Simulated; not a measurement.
# LaPd2Ga2, a composed functional: a self-consistent calculation at fixed positions

Program: an electronic-structure code (development build), plane waves with its own PAW datasets. The cell is a known structure type with other elements put in, at an estimated volume. It was generated, and needn't be a real material.

## Input

Lengths are in Å, energies in eV and positions fractional. Keys for the starting density, mixing and convergence are left out.

```yaml
crystal:
  lattice:
    - [0.0, 4.42654133, 0.0]
    - [4.42654133, 0.0, 0.0]
    - [2.21327117, 2.21327117, -5.10405261]
  atoms:
    - { symbol: La, position: [0.0, 0.0, 0.0], spin: 0.0 }
    - { symbol: Pd, position: [0.75, 0.25, 0.5], spin: 1.0 }
    - { symbol: Pd, position: [0.25, 0.75, 0.5], spin: 1.0 }
    - { symbol: Ga, position: [0.375, 0.375, 0.25], spin: 0.0 }
    - { symbol: Ga, position: [0.625, 0.625, 0.75], spin: 0.0 }
kpoints:
  mp_grid: { grid: [3, 3, 2], shift: [0, 0, 0] }
magnetization:
  spin_polarized: true
scf:
  occupations: { method: fermi_dirac }
hamiltonian:
  pseudopotentials: { kind: paw }
  xc:
    exchange: pbe
    correlation: pbe
    exx: [{ coeff: 0.192, omega: 1.151 }, { coeff: 0.061 }]
basis:
  ecutwfc: 420
```

## Result

The hybrid ran on the mesh above. Its free energy and density were then corrected to a 5×5×4 mesh, by adding the change that a PBE run showed between the two meshes.

- Free energy: -27772.6202 eV per cell, -5554.5240 eV per atom (its zero depends on the PAW datasets)
- Valence electrons: 73
- k-points at the start of the run: 8
- Spin: collinear, with every site's spin moment under 0.01 μB

Electrons near each atom are the smooth valence density's integral over a sphere (radii in Å: La 1.40, Pd 1.40, Ga 1.40). The spheres may overlap, only waves up to 11 Å⁻¹ are summed, and the values aren't ionic charges.

| Atom | Electrons |
|---|---|
| La 1 | 8.11 |
| Pd 2 | 17.37 |
| Pd 3 | 17.37 |
| Ga 4 | 12.20 |
| Ga 5 | 12.20 |

Long-wave Fourier components of the smooth valence density, as its integral over the cell times exp(-iG·r), in electrons:

| h k l | d, Å | Re | Im |
|---|---|---|---|
| 0 0 1 | 5.104 | -23.4 | 0.00 |
| 0 1 0 | 4.061 | -8.80 | 0.00 |
| 0 1 1 | 4.061 | -8.80 | 0.00 |
| 1 0 0 | 4.061 | -8.80 | 0.00 |
| 1 0 1 | 4.061 | -8.80 | 0.00 |
| 1 1 1 | 3.130 | -1.37 | 0.00 |
| 1 -1 0 | 3.130 | -1.37 | 0.00 |
| 0 1 2 | 2.698 | 15.3 | 0.00 |
| 0 1 -1 | 2.698 | 15.3 | 0.00 |
| 1 0 2 | 2.698 | 15.3 | 0.00 |
| 1 0 -1 | 2.698 | 15.3 | 0.00 |
| 1 1 2 | 2.668 | 24.1 | 0.00 |
| 1 1 0 | 2.668 | 24.2 | 0.00 |
| 1 -1 1 | 2.668 | 24.2 | 0.00 |

This state isn't known to be the ground state.
